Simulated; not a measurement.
# Ag2Ga2Se4, RPBE: a self-consistent calculation at fixed positions

Program: an electronic-structure code (development build), plane waves with its own PAW datasets. The cell is strained, with displaced atoms. It was generated, and needn't be a real material.

## Input

Lengths are in Å, energies in eV and positions fractional. Keys for the starting density, mixing and convergence are left out.

```yaml
crystal:
  lattice:
    - [0.093389, 6.077612, 0.002338]
    - [6.023696, 0.093389, 0.131647]
    - [2.938993, 3.083378, -5.309746]
  atoms:
    - { symbol: Ag, position: [0.991249, 0.005928, 0.975492] }
    - { symbol: Ag, position: [0.721503, 0.239865, 0.531944] }
    - { symbol: Ga, position: [0.509773, 0.484863, 0.007414] }
    - { symbol: Ga, position: [0.256689, 0.79255, 0.466747] }
    - { symbol: Se, position: [0.408491, 0.404859, 0.730076] }
    - { symbol: Se, position: [0.551669, 0.092025, 0.259618] }
    - { symbol: Se, position: [0.876982, 0.831673, 0.743523] }
    - { symbol: Se, position: [0.191232, 0.6703, 0.245254] }
kpoints:
  mp_grid: { grid: [4, 4, 4], shift: [0.0, 0.5, 0.0] }
magnetization:
  spin_polarized: false
scf:
  occupations: { method: fermi_dirac }
  lower_state_search: "off"
hamiltonian:
  pseudopotentials: { kind: paw }
  xc: rpbe
basis:
  ecutwfc: 420
```

## Result

- Free energy: -44675.7504 eV per cell, -5584.4688 eV per atom (its zero depends on the PAW datasets)
- Energy extrapolated to zero smearing: -44675.7502 eV per cell
- Valence electrons: 128
- k-points at the start of the run: 32
- Spin: not polarised

Electrons near each atom are the smooth valence density's integral over a sphere (radii in Å: Ag 1.40, Ga 1.40, Se 1.40). The spheres may overlap, only waves up to 11 Å⁻¹ are summed, and the values aren't ionic charges.

| Atom | Electrons |
|---|---|
| Ag 1 | 17.99 |
| Ag 2 | 18.14 |
| Ga 3 | 12.09 |
| Ga 4 | 12.86 |
| Se 5 | 15.22 |
| Se 6 | 15.43 |
| Se 7 | 15.21 |
| Se 8 | 15.28 |

Long-wave Fourier components of the smooth valence density, as the integral over the cell of the density times exp(-iG·r), in electrons:

| h k l | d, Å | Re | Im |
|---|---|---|---|
| 0 0 1 | 5.373 | -2.39 | 2.90 |
| 0 1 0 | 5.351 | 9.61 | 1.67 |
| 1 0 1 | 5.289 | -6.03 | 5.62 |
| 1 0 0 | 5.288 | -8.10 | 0.12 |
| 0 1 1 | 5.154 | 7.32 | -1.78 |
| 1 1 1 | 4.343 | -4.25 | 1.92 |
| 1 -1 0 | 4.211 | 0.11 | -9.82 |
| 1 1 0 | 3.431 | 47.7 | 41.6 |
| 1 -1 1 | 3.365 | 45.4 | 50.3 |
| 1 1 2 | 3.326 | 46.3 | -39.0 |
| 1 -1 -1 | 3.265 | 41.2 | -42.0 |
| 0 1 -1 | 3.139 | -3.91 | 9.37 |
| 1 0 2 | 3.086 | 15.0 | 15.2 |
| 1 0 -1 | 3.085 | 21.0 | -9.65 |

This state isn't known to be the ground state.
